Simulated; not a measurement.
# Ag2Ga2S4, r2SCAN: a self-consistent calculation at fixed positions

Program: an electronic-structure code (development build), plane waves with its own PAW datasets. The cell is disordered. It was generated, and needn't be a real material.

## Input

Lengths are in Å, energies in eV and positions fractional. Keys for the starting density, mixing and convergence are left out.

```yaml
crystal:
  lattice:
    - [5.73326, -0.002224, 1.906331]
    - [0.255067, 5.221169, 0.135801]
    - [0.088968, 0.162366, 5.861071]
  atoms:
    - { symbol: Ag, position: [0.545588, 0.866829, 0.86863] }
    - { symbol: Ag, position: [0.28983, 0.389237, 0.787567] }
    - { symbol: Ga, position: [0.043281, 0.901808, 0.842908] }
    - { symbol: Ga, position: [0.836519, 0.678345, 0.344212] }
    - { symbol: S, position: [0.434703, 0.434156, 0.211468] }
    - { symbol: S, position: [0.700444, 0.181576, 0.426842] }
    - { symbol: S, position: [0.147406, 0.06422, 0.252077] }
    - { symbol: S, position: [0.808793, 0.379035, 0.792024] }
kpoints:
  mp_grid: { grid: [3, 4, 3], shift: [0.5, 0.5, 0.5] }
magnetization:
  spin_polarized: false
scf:
  occupations: { method: fermi_dirac }
  lower_state_search: "off"
hamiltonian:
  pseudopotentials: { kind: paw }
  xc: r2scan
basis:
  ecutwfc: 500
```

## Result

- Free energy: -26407.7992 eV per cell, -3300.9749 eV per atom (its zero depends on the PAW datasets)
- Energy extrapolated to zero smearing: -26407.7143 eV per cell
- Valence electrons: 88
- k-points at the start of the run: 18
- Spin: not polarised

Electrons near each atom are the smooth valence density's integral over a sphere (radii in Å: Ag 1.40, Ga 1.40, S 1.32). The spheres may overlap, only waves up to 11 Å⁻¹ are summed, and the values aren't ionic charges.

| Atom | Electrons |
|---|---|
| Ag 1 | 17.87 |
| Ag 2 | 17.85 |
| Ga 3 | 11.63 |
| Ga 4 | 11.62 |
| S 5 | 5.00 |
| S 6 | 5.08 |
| S 7 | 5.07 |
| S 8 | 5.06 |

Long-wave Fourier components of the smooth valence density, as the integral over the cell of the density times exp(-iG·r), in electrons:

| h k l | d, Å | Re | Im |
|---|---|---|---|
| 1 0 0 | 5.700 | -4.48 | -1.57 |
| 0 0 1 | 5.532 | 13.2 | 21.6 |
| 0 1 0 | 5.218 | 1.26 | 7.34 |
| 1 0 1 | 4.841 | 6.67 | -18.0 |
| 1 1 0 | 3.924 | -12.0 | 8.13 |
| 0 1 1 | 3.871 | 10.2 | 8.73 |
| 1 -1 0 | 3.777 | 17.0 | 2.44 |
| 0 1 -1 | 3.724 | 6.11 | 1.61 |
| 1 1 1 | 3.673 | -6.31 | -4.85 |
| 1 0 -1 | 3.445 | -20.8 | -1.65 |
| 1 -1 1 | 3.437 | -15.7 | 10.1 |
| 2 0 1 | 2.959 | 19.6 | -2.87 |
| 1 0 2 | 2.888 | -8.28 | 10.3 |
| 1 -1 -1 | 2.876 | 16.8 | 7.95 |

This state isn't known to be the ground state.
